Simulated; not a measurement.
# Ga2Zr, PBEsol: a self-consistent calculation at fixed positions

Program: an electronic-structure code (development build), plane waves with its own PAW datasets. The cell is a known structure type with other elements put in, then strained and with its atoms displaced. It was generated, and needn't be a real material.

## Input

Lengths are in Å, energies in eV and positions fractional. Keys for the starting density, mixing and convergence are left out.

```yaml
crystal:
  lattice:
    - [4.053772, 0.001945, -0.000814]
    - [-2.025201, 3.509146, -0.000462]
    - [-0.000776, -0.000955, 3.859212]
  atoms:
    - { symbol: Ga, position: [0.386772, 0.658105, 0.541691] }
    - { symbol: Ga, position: [0.662096, 0.338874, 0.51145] }
    - { symbol: Zr, position: [0.916456, 0.971616, 0.033816] }
kpoints:
  mp_grid: { grid: [5, 5, 5], shift: [0.0, 0.0, 0.5] }
magnetization:
  spin_polarized: false
scf:
  occupations: { method: fermi_dirac, width: 0.0844 }
  lower_state_search: "off"
hamiltonian:
  pseudopotentials: { kind: paw }
  xc: pbesol
basis:
  ecutwfc: 420
```

## Result

- Free energy: -11615.6327 eV per cell, -3871.8776 eV per atom (its zero depends on the PAW datasets)
- Energy extrapolated to zero smearing: -11615.6241 eV per cell
- Valence electrons: 38
- k-points at the start of the run: 63
- Spin: not polarised

Electrons near each atom are the smooth valence density's integral over a sphere (radii in Å: Ga 1.40, Zr 1.40). The spheres may overlap, only waves up to 11 Å⁻¹ are summed, and the values aren't ionic charges.

| Atom | Electrons |
|---|---|
| Ga 1 | 12.59 |
| Ga 2 | 12.54 |
| Zr 3 | 9.97 |

Long-wave Fourier components of the smooth valence density, as its integral over the cell times exp(-iG·r), in electrons:

| h k l | d, Å | Re | Im |
|---|---|---|---|
| 0 0 1 | 3.859 | -12.7 | 1.79 |
| 1 0 0 | 3.512 | -6.69 | 5.49 |
| 0 1 0 | 3.510 | -3.80 | 1.15 |
| 1 -1 0 | 3.509 | 0.83 | 3.33 |
| 1 0 -1 | 2.598 | 13.2 | 3.38 |
| 0 1 -1 | 2.597 | 14.6 | 3.66 |
| 1 0 1 | 2.597 | 16.0 | -2.30 |
| 1 -1 -1 | 2.596 | 10.4 | 2.59 |
| 1 -1 1 | 2.596 | 7.91 | -0.42 |
| 0 1 1 | 2.596 | 12.3 | -1.34 |
| 1 1 0 | 2.027 | 16.1 | 0.09 |
| 2 -1 0 | 2.027 | 14.2 | -1.51 |
| 1 -2 0 | 2.026 | 16.4 | -1.75 |
| 0 0 2 | 1.930 | 15.1 | -5.50 |

This state isn't known to be the ground state.
